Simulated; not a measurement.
# Be8Fe4, PBE: a self-consistent calculation at fixed positions

Program: an electronic-structure code (development build), plane waves with its own PAW datasets. The cell is strained, with displaced atoms. It was generated, and needn't be a real material.

## Input

Lengths are in Å, energies in eV and positions fractional. Keys for the starting density, mixing and convergence are left out.

```yaml
crystal:
  lattice:
    - [4.141596, 0.024669, -0.008852]
    - [-2.049434, 3.569199, -0.0071]
    - [-0.014403, -0.021655, 6.64326]
  atoms:
    - { symbol: Be, position: [0.82545, 0.657333, 0.237398] }
    - { symbol: Be, position: [0.188344, 0.841627, 0.741668] }
    - { symbol: Be, position: [0.338807, 0.174256, 0.265882] }
    - { symbol: Be, position: [0.164747, 0.340133, 0.746505] }
    - { symbol: Be, position: [0.810527, 0.171093, 0.245592] }
    - { symbol: Be, position: [0.647458, 0.851647, 0.75484] }
    - { symbol: Be, position: [0.016876, 0.007227, 0.002097] }
    - { symbol: Be, position: [0.987481, 0.982225, 0.500691] }
    - { symbol: Fe, position: [0.330109, 0.668528, 0.077531] }
    - { symbol: Fe, position: [0.653239, 0.318265, 0.557827] }
    - { symbol: Fe, position: [0.332036, 0.659683, 0.444153] }
    - { symbol: Fe, position: [0.649279, 0.318613, 0.937996] }
kpoints:
  mp_grid: { grid: [5, 5, 3], shift: [0.5, 0.0, 0.0] }
magnetization:
  spin_polarized: false
scf:
  occupations: { method: fermi_dirac }
  lower_state_search: "off"
hamiltonian:
  pseudopotentials: { kind: paw }
  xc: pbe
basis:
  ecutwfc: 420
```

## Result

- Free energy: -18666.1018 eV per cell, -1555.5085 eV per atom (its zero depends on the PAW datasets)
- Energy extrapolated to zero smearing: -18665.8859 eV per cell
- Valence electrons: 80
- k-points at the start of the run: 38
- Spin: not polarised

Electrons near each atom are the smooth valence density's integral over a sphere (radii in Å: Be 1.31, Fe 1.40). The spheres may overlap, only waves up to 11 Å⁻¹ are summed, and the values aren't ionic charges.

| Atom | Electrons |
|---|---|
| Be 1 | 2.81 |
| Be 2 | 2.81 |
| Be 3 | 2.85 |
| Be 4 | 2.74 |
| Be 5 | 2.80 |
| Be 6 | 2.78 |
| Be 7 | 2.67 |
| Be 8 | 2.71 |
| Fe 9 | 16.16 |
| Fe 10 | 16.21 |
| Fe 11 | 16.22 |
| Fe 12 | 16.15 |

Long-wave Fourier components of the smooth valence density, as its integral over the cell times exp(-iG·r), in electrons:

| h k l | d, Å | Re | Im |
|---|---|---|---|
| 0 0 1 | 6.643 | -1.02 | -1.14 |
| 1 0 0 | 3.604 | -24.5 | -1.55 |
| 0 1 0 | 3.581 | -20.5 | -1.38 |
| 1 -1 0 | 3.567 | -22.6 | -0.06 |
| 0 0 2 | 3.322 | 30.4 | -1.88 |
| 1 0 -1 | 3.177 | 14.3 | 0.74 |
| 0 1 -1 | 3.161 | -14.0 | -1.62 |
| 1 0 1 | 3.159 | -13.6 | -0.07 |
| 0 1 1 | 3.144 | 15.6 | 1.29 |
| 1 -1 -1 | 3.143 | -14.2 | -1.27 |
| 1 -1 1 | 3.142 | 14.2 | -0.59 |
| 1 0 -2 | 2.451 | -12.7 | -0.01 |
| 0 1 -2 | 2.443 | -14.8 | -2.31 |
| 1 0 2 | 2.434 | -16.2 | 0.61 |

This state isn't known to be the ground state.
